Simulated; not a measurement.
# ReIn2Te4, PBEsol: a self-consistent calculation at fixed positions

Program: an electronic-structure code (development build), plane waves with its own PAW datasets. The cell is a known structure type with other elements put in, then strained and with its atoms displaced. It was generated, and needn't be a real material.

## Input

Lengths are in Å, energies in eV and positions fractional. Keys for the starting density, mixing and convergence are left out.

```yaml
crystal:
  lattice:
    - [-0.08864, 5.913222, -0.056942]
    - [5.82872, -0.08864, 0.113978]
    - [2.756144, 2.969192, -6.048607]
  atoms:
    - { symbol: Re, position: [0.993538, 0.977159, 0.017191] }
    - { symbol: In, position: [0.478941, 0.498272, 0.017191] }
    - { symbol: In, position: [0.757776, 0.242382, 0.489613] }
    - { symbol: Te, position: [0.367662, 0.389418, 0.747598] }
    - { symbol: Te, position: [0.621674, 0.115526, 0.24538] }
    - { symbol: Te, position: [0.890522, 0.862197, 0.740004] }
    - { symbol: Te, position: [0.131301, 0.638219, 0.254011] }
kpoints:
  mp_grid: { grid: [4, 4, 3], shift: [0.5, 0.5, 0.5] }
magnetization:
  spin_polarized: false
scf:
  occupations: { method: fermi_dirac }
  lower_state_search: "off"
hamiltonian:
  pseudopotentials: { kind: paw }
  xc: pbesol
basis:
  ecutwfc: 420
```

## Result

- Free energy: -49390.5136 eV per cell, -7055.7877 eV per atom (its zero depends on the PAW datasets)
- Energy extrapolated to zero smearing: -49390.4228 eV per cell
- Valence electrons: 105
- k-points at the start of the run: 24
- Spin: not polarised

Electrons near each atom are the smooth valence density's integral over a sphere (radii in Å: Re 1.40, In 1.40, Te 1.40). The spheres may overlap, only waves up to 11 Å⁻¹ are summed, and the values aren't ionic charges.

| Atom | Electrons |
|---|---|
| Re 1 | 13.69 |
| In 2 | 11.86 |
| In 3 | 11.76 |
| Te 4 | 14.24 |
| Te 5 | 14.35 |
| Te 6 | 14.24 |
| Te 7 | 14.39 |

Long-wave Fourier components of the smooth valence density, as its integral over the cell times exp(-iG·r), in electrons:

| h k l | d, Å | Re | Im |
|---|---|---|---|
| 0 0 1 | 6.073 | 11.7 | -3.28 |
| 1 0 1 | 5.353 | 1.64 | -9.66 |
| 0 1 0 | 5.330 | 1.79 | -6.00 |
| 1 0 0 | 5.277 | 2.98 | 7.69 |
| 0 1 1 | 5.175 | 0.35 | 7.89 |
| 1 -1 0 | 4.211 | 10.4 | 0.43 |
| 1 1 1 | 4.088 | 10.4 | -0.09 |
| 1 -1 1 | 3.528 | 26.0 | 40.3 |
| 1 1 0 | 3.414 | 26.9 | 44.4 |
| 1 -1 -1 | 3.397 | 24.4 | -40.5 |
| 0 1 -1 | 3.385 | 1.15 | 11.1 |
| 1 1 2 | 3.369 | 26.3 | -40.8 |
| 1 0 2 | 3.369 | 1.00 | 8.79 |
| 1 0 -1 | 3.312 | -1.30 | -9.95 |

This state isn't known to be the ground state.
